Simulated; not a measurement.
# TmGe2Re2, PBE: a self-consistent calculation at fixed positions

Program: an electronic-structure code (development build), plane waves with its own PAW datasets. The cell is a known structure type with other elements put in, then strained and with its atoms displaced. It was generated, and needn't be a real material.

## Input

Lengths are in Å, energies in eV and positions fractional. Keys for the starting density, mixing and convergence are left out.

```yaml
crystal:
  lattice:
    - [0.044001, 4.239898, 0.008075]
    - [4.276187, 0.044001, -0.076705]
    - [2.247758, 2.13272, -4.984378]
  atoms:
    - { symbol: Tm, position: [0.000235, 0.028979, 0.936983] }
    - { symbol: Ge, position: [0.368818, 0.3762, 0.213062] }
    - { symbol: Ge, position: [0.71233, 0.610213, 0.741864] }
    - { symbol: Re, position: [0.708067, 0.268552, 0.47937] }
    - { symbol: Re, position: [0.258223, 0.798912, 0.534939] }
kpoints:
  mp_grid: { grid: [5, 5, 4], shift: [0.0, 0.0, 0.0] }
magnetization:
  spin_polarized: false
scf:
  occupations: { method: fermi_dirac }
  lower_state_search: "off"
hamiltonian:
  pseudopotentials: { kind: paw }
  xc: pbe
basis:
  ecutwfc: 420
```

## Result

- Free energy: -43235.8675 eV per cell, -8647.1735 eV per atom (its zero depends on the PAW datasets)
- Energy extrapolated to zero smearing: -43235.6635 eV per cell
- Valence electrons: 81
- k-points at the start of the run: 51
- Spin: not polarised

Electrons near each atom are the smooth valence density's integral over a sphere (radii in Å: Tm 1.40, Ge 1.40, Re 1.40). The spheres may overlap, only waves up to 11 Å⁻¹ are summed, and the values aren't ionic charges.

| Atom | Electrons |
|---|---|
| Tm 1 | 20.98 |
| Ge 2 | 13.54 |
| Ge 3 | 13.90 |
| Re 4 | 13.80 |
| Re 5 | 14.04 |

Long-wave Fourier components of the smooth valence density, as its integral over the cell times exp(-iG·r), in electrons:

| h k l | d, Å | Re | Im |
|---|---|---|---|
| 0 0 1 | 4.948 | -3.27 | 8.94 |
| 0 1 1 | 3.975 | -3.84 | 2.30 |
| 1 0 0 | 3.903 | 4.69 | 2.23 |
| 1 0 1 | 3.891 | 3.22 | 9.67 |
| 0 1 0 | 3.873 | 3.25 | -4.34 |
| 1 1 1 | 3.041 | 18.9 | 4.36 |
| 1 -1 0 | 2.979 | 17.3 | -7.74 |
| 0 1 2 | 2.657 | 28.2 | 10.1 |
| 1 1 2 | 2.617 | 30.4 | 6.54 |
| 1 0 -1 | 2.609 | 26.8 | -11.4 |
| 1 0 2 | 2.598 | 8.75 | 10.2 |
| 1 -1 -1 | 2.584 | 22.7 | 3.77 |
| 0 1 -1 | 2.567 | 23.4 | -9.03 |
| 1 1 0 | 2.566 | 22.9 | -3.07 |

This state isn't known to be the ground state.
